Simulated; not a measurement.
# Al6Pt6, PBE: a self-consistent calculation at fixed positions

Program: an electronic-structure code (development build), plane waves with its own PAW datasets. The cell is a slab in vacuum. It was generated, and needn't be a real material.

## Input

Lengths are in Å, energies in eV and positions fractional. Keys for the starting density, mixing and convergence are left out.

```yaml
crystal:
  lattice:
    - [2.66846, 0.0, 0.0]
    - [-0.005981, 3.432069, 0.0]
    - [0.0, 0.0, 31.68008786]
  atoms:
    - { symbol: Al, position: [0.973586, 0.000528, 0.26830734] }
    - { symbol: Al, position: [0.038388, 0.980118, 0.35160398] }
    - { symbol: Al, position: [0.972227, 0.022879, 0.43835678] }
    - { symbol: Al, position: [0.040177, 0.989313, 0.52386333] }
    - { symbol: Al, position: [0.9997, 0.001678, 0.60770537] }
    - { symbol: Al, position: [0.985371, 0.003622, 0.69301266] }
    - { symbol: Pt, position: [0.507596, 0.49671, 0.31055945] }
    - { symbol: Pt, position: [0.540364, 0.491418, 0.39400726] }
    - { symbol: Pt, position: [0.483022, 0.481231, 0.48102546] }
    - { symbol: Pt, position: [0.535093, 0.449925, 0.56127218] }
    - { symbol: Pt, position: [0.461528, 0.502714, 0.64875504] }
    - { symbol: Pt, position: [0.522406, 0.49572, 0.73169266] }
kpoints:
  mp_grid: { grid: [7, 5, 1], shift: [0.0, 0.5, 0.0] }
magnetization:
  spin_polarized: false
scf:
  occupations: { method: fermi_dirac }
hamiltonian:
  pseudopotentials: { kind: paw }
  xc: pbe
efield:
  axis: 3
  dipole_correction: true
  amplitude: -0.228
basis:
  ecutwfc: 420
```

## Result

- Free energy: -78367.8589 eV per cell, -6530.6549 eV per atom (its zero depends on the PAW datasets)
- Energy extrapolated to zero smearing: -78367.7925 eV per cell
- Valence electrons: 126
- k-points at the start of the run: 18
- Spin: not polarised

Electrons near each atom are the smooth valence density's integral over a sphere (radii in Å: Al 1.40, Pt 1.40). The spheres may overlap, only waves up to 11 Å⁻¹ are summed, and the values aren't ionic charges.

| Atom | Electrons |
|---|---|
| Al 1 | 2.38 |
| Al 2 | 3.06 |
| Al 3 | 2.97 |
| Al 4 | 3.23 |
| Al 5 | 2.97 |
| Al 6 | 2.99 |
| Pt 7 | 17.59 |
| Pt 8 | 17.59 |
| Pt 9 | 17.65 |
| Pt 10 | 17.70 |
| Pt 11 | 17.59 |
| Pt 12 | 17.22 |

Long-wave Fourier components of the smooth valence density, as its integral over the cell times exp(-iG·r), in electrons:

| h k l | d, Å | Re | Im |
|---|---|---|---|
| 0 0 1 | 31.680 | -78.9 | 7.76 |
| 0 0 2 | 15.840 | -1.54 | 0.21 |
| 0 0 3 | 10.560 | 25.2 | -7.89 |
| 0 0 4 | 7.920 | 2.80 | -1.23 |
| 0 0 5 | 6.336 | -16.9 | 10.5 |
| 0 0 6 | 5.280 | 1.15 | -1.58 |
| 0 0 7 | 4.526 | 8.21 | -8.00 |
| 0 0 8 | 3.960 | 1.76 | -3.59 |
| 0 0 9 | 3.520 | -7.30 | 16.3 |
| 0 1 0 | 3.432 | -67.0 | -6.27 |
| 0 1 1 | 3.412 | 42.8 | -0.75 |
| 0 1 -1 | 3.412 | 41.1 | 11.7 |
| 0 1 2 | 3.354 | -0.13 | -4.42 |
| 0 1 -2 | 3.354 | 2.60 | -3.25 |

This state isn't known to be the ground state.
